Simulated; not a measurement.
# ClZr, PBE: a self-consistent calculation at fixed positions

Program: an electronic-structure code (development build), plane waves with its own PAW datasets. The system is an isolated atom, molecule or cluster in a periodic box.

## Input

Lengths are in Å, energies in eV and positions fractional. Keys for the starting density, mixing and convergence are left out.

```yaml
crystal:
  lattice:
    - [8.393923, 0.0, 0.0]
    - [0.0, 10.097337, 0.0]
    - [0.0, 0.0, 6.545892]
  atoms:
    - { symbol: Cl, position: [0.383472, 0.058384, 0.409108] }
    - { symbol: Zr, position: [0.421234, 0.720528, 0.598573] }
kpoints:
  mp_grid: { grid: [1, 1, 1], shift: [0.0, 0.0, 0.0] }
magnetization:
  spin_polarized: false
scf:
  occupations: { method: fermi_dirac }
  lower_state_search: "off"
hamiltonian:
  pseudopotentials: { kind: paw }
  xc: pbe
basis:
  ecutwfc: 420
```

## Result

- Free energy: -5257.4891 eV per cell, -2628.7446 eV per atom (its zero depends on the PAW datasets)
- Energy extrapolated to zero smearing: -5257.2620 eV per cell
- Valence electrons: 19
- k-points at the start of the run: 1
- Spin: not polarised

Electrons near each atom are the smooth valence density's integral over a sphere (radii in Å: Cl 1.28, Zr 1.40). The spheres may overlap, only waves up to 11 Å⁻¹ are summed, and the values aren't ionic charges.

| Atom | Electrons |
|---|---|
| Cl 1 | 6.03 |
| Zr 2 | 9.59 |

Long-wave Fourier components of the smooth valence density, as its integral over the cell times exp(-iG·r), in electrons:

| h k l | d, Å | Re | Im |
|---|---|---|---|
| 0 1 0 | 10.097 | 4.57 | 8.07 |
| 1 0 0 | 8.394 | -14.0 | -9.37 |
| 0 0 1 | 6.546 | -13.1 | 2.07 |
| 1 1 0 | 6.455 | 0.16 | -9.77 |
| 1 -1 0 | 6.455 | -5.86 | 3.58 |
| 0 1 1 | 5.493 | -9.52 | -9.28 |
| 0 1 -1 | 5.493 | 2.89 | -1.53 |
| 1 0 1 | 5.162 | 10.1 | 4.47 |
| 1 0 -1 | 5.162 | 9.46 | 8.65 |
| 0 2 0 | 5.049 | -4.02 | -7.01 |
| 1 1 1 | 4.596 | 2.67 | 12.4 |
| 1 1 -1 | 4.596 | -2.64 | 1.21 |
| 1 -1 1 | 4.596 | -2.93 | -2.51 |
| 1 -1 -1 | 4.596 | 11.1 | -2.19 |

This state isn't known to be the ground state.
